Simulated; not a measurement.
# Re8Lu4, a composed functional: a self-consistent calculation at fixed positions

Program: an electronic-structure code (development build), plane waves with its own PAW datasets. The cell is a known structure type with other elements put in, then strained and with its atoms displaced. It was generated, and needn't be a real material.

## Input

Lengths are in Å, energies in eV and positions fractional. Keys for the starting density, mixing and convergence are left out.

```yaml
crystal:
  lattice:
    - [5.468439, 0.05785, 0.030953]
    - [-2.68412, 4.757126, -0.027721]
    - [0.050456, -0.023047, 8.932036]
  atoms:
    - { symbol: Re, position: [0.989486, 0.996977, 0.991636] }
    - { symbol: Re, position: [0.001719, 0.99905, 0.499608] }
    - { symbol: Lu, position: [0.336744, 0.673636, 0.063292] }
    - { symbol: Lu, position: [0.657126, 0.326479, 0.562492] }
    - { symbol: Lu, position: [0.336459, 0.661655, 0.440377] }
    - { symbol: Lu, position: [0.662375, 0.332242, 0.938111] }
    - { symbol: Re, position: [0.83703, 0.668521, 0.255022] }
    - { symbol: Re, position: [0.167523, 0.824534, 0.747837] }
    - { symbol: Re, position: [0.335169, 0.172863, 0.247743] }
    - { symbol: Re, position: [0.168236, 0.335984, 0.757626] }
    - { symbol: Re, position: [0.839202, 0.167671, 0.252115] }
    - { symbol: Re, position: [0.662453, 0.829665, 0.75582] }
kpoints:
  mp_grid: { grid: [4, 4, 2], shift: [0.0, 0.5, 0.0] }
magnetization:
  spin_polarized: false
scf:
  occupations: { method: fermi_dirac, width: 0.0358 }
  lower_state_search: "off"
hamiltonian:
  pseudopotentials: { kind: paw }
  xc: { exchange: rpbe, correlation: vwn5 }
basis:
  ecutwfc: 420
```

## Result

- Free energy: -147068.6026 eV per cell, -12255.7169 eV per atom (its zero depends on the PAW datasets)
- Energy extrapolated to zero smearing: -147068.5781 eV per cell
- Valence electrons: 220
- k-points at the start of the run: 16
- Spin: not polarised

Electrons near each atom are the smooth valence density's integral over a sphere (radii in Å: Re 1.40, Lu 1.40). The spheres may overlap, only waves up to 11 Å⁻¹ are summed, and the values aren't ionic charges.

| Atom | Electrons |
|---|---|
| Re 1 | 13.71 |
| Re 2 | 13.66 |
| Lu 3 | 22.93 |
| Lu 4 | 22.92 |
| Lu 5 | 22.93 |
| Lu 6 | 22.93 |
| Re 7 | 13.66 |
| Re 8 | 13.70 |
| Re 9 | 13.65 |
| Re 10 | 13.69 |
| Re 11 | 13.68 |
| Re 12 | 13.70 |

Long-wave Fourier components of the smooth valence density, as the integral over the cell of the density times exp(-iG·r), in electrons:

| h k l | d, Å | Re | Im |
|---|---|---|---|
| 0 0 1 | 8.931 | 0.37 | 0.88 |
| 1 0 0 | 4.791 | -9.39 | -0.41 |
| 0 1 0 | 4.785 | -7.27 | 0.23 |
| 1 -1 0 | 4.705 | -6.22 | 0.94 |
| 0 0 2 | 4.466 | 13.8 | 2.75 |
| 1 0 1 | 4.235 | -7.00 | 0.14 |
| 0 1 -1 | 4.227 | -6.40 | 0.33 |
| 1 0 -1 | 4.209 | 7.32 | 1.52 |
| 0 1 1 | 4.209 | 7.84 | 0.56 |
| 1 -1 1 | 4.184 | 7.08 | 0.20 |
| 1 -1 -1 | 4.141 | -8.25 | 1.36 |
| 1 0 2 | 3.279 | -19.8 | 2.67 |
| 0 1 -2 | 3.274 | -15.5 | 0.30 |
| 1 -1 2 | 3.259 | -17.2 | 3.02 |

This state isn't known to be the ground state.
